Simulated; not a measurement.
# RbHgN3O6, PBE: a self-consistent calculation at fixed positions

Program: an electronic-structure code (development build), plane waves with its own PAW datasets. The cell is a known structure type with other elements put in, at an estimated volume. It was generated, and needn't be a real material.

## Input

Lengths are in Å, energies in eV and positions fractional. Keys for the starting density, mixing and convergence are left out.

```yaml
crystal:
  lattice:
    - [5.504299, 0.0, 0.0]
    - [0.0, 5.504299, 0.0]
    - [0.0, 0.0, 5.504299]
  atoms:
    - { symbol: Rb, position: [0.0, 0.0, 0.0] }
    - { symbol: Hg, position: [0.5, 0.5, 0.5] }
    - { symbol: "N", position: [0.0, 0.5, 0.5] }
    - { symbol: "N", position: [0.5, 0.0, 0.5] }
    - { symbol: "N", position: [0.5, 0.5, 0.0] }
    - { symbol: O, position: [0.0, 0.24, 0.5] }
    - { symbol: O, position: [0.0, 0.76, 0.5] }
    - { symbol: O, position: [0.5, 0.0, 0.24] }
    - { symbol: O, position: [0.5, 0.0, 0.76] }
    - { symbol: O, position: [0.24, 0.5, 0.0] }
    - { symbol: O, position: [0.76, 0.5, 0.0] }
kpoints:
  mp_grid: { grid: [3, 3, 3], shift: [0.5, 0.5, 0.5] }
magnetization:
  spin_polarized: false
scf:
  occupations: { method: fermi_dirac, width: 0.0817 }
  lower_state_search: "off"
hamiltonian:
  pseudopotentials: { kind: paw }
  xc: pbe
basis:
  ecutwfc: 420
```

## Result

- Free energy: -21613.6457 eV per cell, -1964.8769 eV per atom (its zero depends on the PAW datasets)
- Energy extrapolated to zero smearing: -21613.4512 eV per cell
- Valence electrons: 80
- k-points at the start of the run: 4
- Spin: not polarised

Electrons near each atom are the smooth valence density's integral over a sphere (radii in Å: Rb 1.40, Hg 1.40, N 1.02, O 0.95). The spheres may overlap, only waves up to 11 Å⁻¹ are summed, and the values aren't ionic charges.

| Atom | Electrons |
|---|---|
| Rb 1 | 7.45 |
| Hg 2 | 18.46 |
| N 3 | 4.93 |
| N 4 | 4.93 |
| N 5 | 4.93 |
| O 6 | 5.50 |
| O 7 | 5.50 |
| O 8 | 5.50 |
| O 9 | 5.50 |
| O 10 | 5.50 |
| O 11 | 5.50 |

Long-wave Fourier components of the smooth valence density, as its integral over the cell times exp(-iG·r), in electrons:

| h k l | d, Å | Re | Im |
|---|---|---|---|
| 0 0 1 | 5.504 | -13.9 | 0.00 |
| 0 1 0 | 5.504 | -13.9 | 0.00 |
| 1 0 0 | 5.504 | -13.9 | 0.00 |
| 0 1 1 | 3.892 | 6.84 | 0.00 |
| 0 1 -1 | 3.892 | 6.84 | 0.00 |
| 1 0 1 | 3.892 | 6.84 | 0.00 |
| 1 0 -1 | 3.892 | 6.84 | 0.00 |
| 1 1 0 | 3.892 | 6.84 | 0.00 |
| 1 -1 0 | 3.892 | 6.84 | 0.00 |
| 1 1 1 | 3.178 | -0.65 | 0.00 |
| 1 1 -1 | 3.178 | -0.65 | 0.00 |
| 1 -1 1 | 3.178 | -0.65 | 0.00 |
| 1 -1 -1 | 3.178 | -0.65 | 0.00 |
| 0 0 2 | 2.752 | 31.7 | 0.00 |

This state isn't known to be the ground state.
